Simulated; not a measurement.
# Sb2F10Li2Ta2, r2SCAN: a self-consistent calculation at fixed positions

Program: an electronic-structure code (development build), plane waves with its own PAW datasets. The cell is a known structure type with other elements put in, then strained and with its atoms displaced. It was generated, and needn't be a real material.

## Input

Lengths are in Å, energies in eV and positions fractional. Keys for the starting density, mixing and convergence are left out.

```yaml
crystal:
  lattice:
    - [3.99082, 4.269576, 0.027069]
    - [4.034103, -4.309979, -0.046541]
    - [3.932794, -0.078859, -6.916431]
  atoms:
    - { symbol: Sb, position: [0.36321, 0.650645, 0.745635] }
    - { symbol: Sb, position: [0.635837, 0.355686, 0.255454] }
    - { symbol: F, position: [0.683427, 0.690145, 0.653263] }
    - { symbol: F, position: [0.301576, 0.295996, 0.845089] }
    - { symbol: F, position: [0.308705, 0.315852, 0.341282] }
    - { symbol: F, position: [0.697827, 0.700003, 0.145489] }
    - { symbol: F, position: [0.247717, 0.775636, 0.936669] }
    - { symbol: F, position: [0.236985, 0.770149, 0.557695] }
    - { symbol: F, position: [0.763258, 0.229349, 0.058813] }
    - { symbol: F, position: [0.756944, 0.242295, 0.435451] }
    - { symbol: F, position: [0.069123, 0.931274, 0.241519] }
    - { symbol: F, position: [0.942934, 0.072414, 0.745005] }
    - { symbol: Li, position: [0.291448, 0.698039, 0.247065] }
    - { symbol: Li, position: [0.69995, 0.298193, 0.750876] }
    - { symbol: Ta, position: [0.017995, 0.996826, 0.996818] }
    - { symbol: Ta, position: [0.008142, 0.011104, 0.497568] }
kpoints:
  mp_grid: { grid: [4, 4, 3], shift: [0.5, 0.5, 0.5] }
magnetization:
  spin_polarized: false
scf:
  occupations: { method: gaussian, width: 0.1839 }
  lower_state_search: "off"
hamiltonian:
  pseudopotentials: { kind: paw }
  xc: r2scan
basis:
  ecutwfc: 500
```

## Result

- Free energy: -41380.3604 eV per cell, -2586.2725 eV per atom (its zero depends on the PAW datasets)
- Energy extrapolated to zero smearing: -41380.1752 eV per cell
- Valence electrons: 132
- k-points at the start of the run: 24
- Spin: not polarised

Electrons near each atom are the smooth valence density's integral over a sphere (radii in Å: Sb 1.40, F 0.96, Li 1.40, Ta 1.40). The spheres may overlap, only waves up to 11 Å⁻¹ are summed, and the values aren't ionic charges.

| Atom | Electrons |
|---|---|
| Sb 1 | 14.56 |
| Sb 2 | 14.66 |
| F 3 | 6.93 |
| F 4 | 6.86 |
| F 5 | 6.93 |
| F 6 | 6.86 |
| F 7 | 6.89 |
| F 8 | 6.90 |
| F 9 | 6.83 |
| F 10 | 6.94 |
| F 11 | 6.81 |
| F 12 | 6.80 |
| Li 13 | 2.75 |
| Li 14 | 2.66 |
| Ta 15 | 11.64 |
| Ta 16 | 11.46 |

Long-wave Fourier components of the smooth valence density, as its integral over the cell times exp(-iG·r), in electrons:

| h k l | d, Å | Re | Im |
|---|---|---|---|
| 0 0 1 | 6.906 | -0.22 | 0.08 |
| 0 1 1 | 5.428 | -17.4 | 2.10 |
| 0 1 0 | 5.409 | 10.2 | -0.41 |
| 1 0 0 | 5.407 | 7.29 | -2.35 |
| 1 0 1 | 5.337 | 19.4 | -0.76 |
| 1 -1 0 | 4.289 | 18.2 | -1.47 |
| 1 1 1 | 4.012 | 2.57 | -0.38 |
| 1 -1 -1 | 3.672 | 25.1 | -1.04 |
| 1 0 -1 | 3.646 | -15.1 | -0.29 |
| 0 1 2 | 3.636 | 45.2 | 0.01 |
| 0 1 -1 | 3.619 | 17.3 | 0.00 |
| 1 -1 1 | 3.616 | -24.0 | -0.94 |
| 1 0 2 | 3.582 | 42.3 | -0.34 |
| 1 1 0 | 3.483 | 55.5 | -3.35 |

This state isn't known to be the ground state.
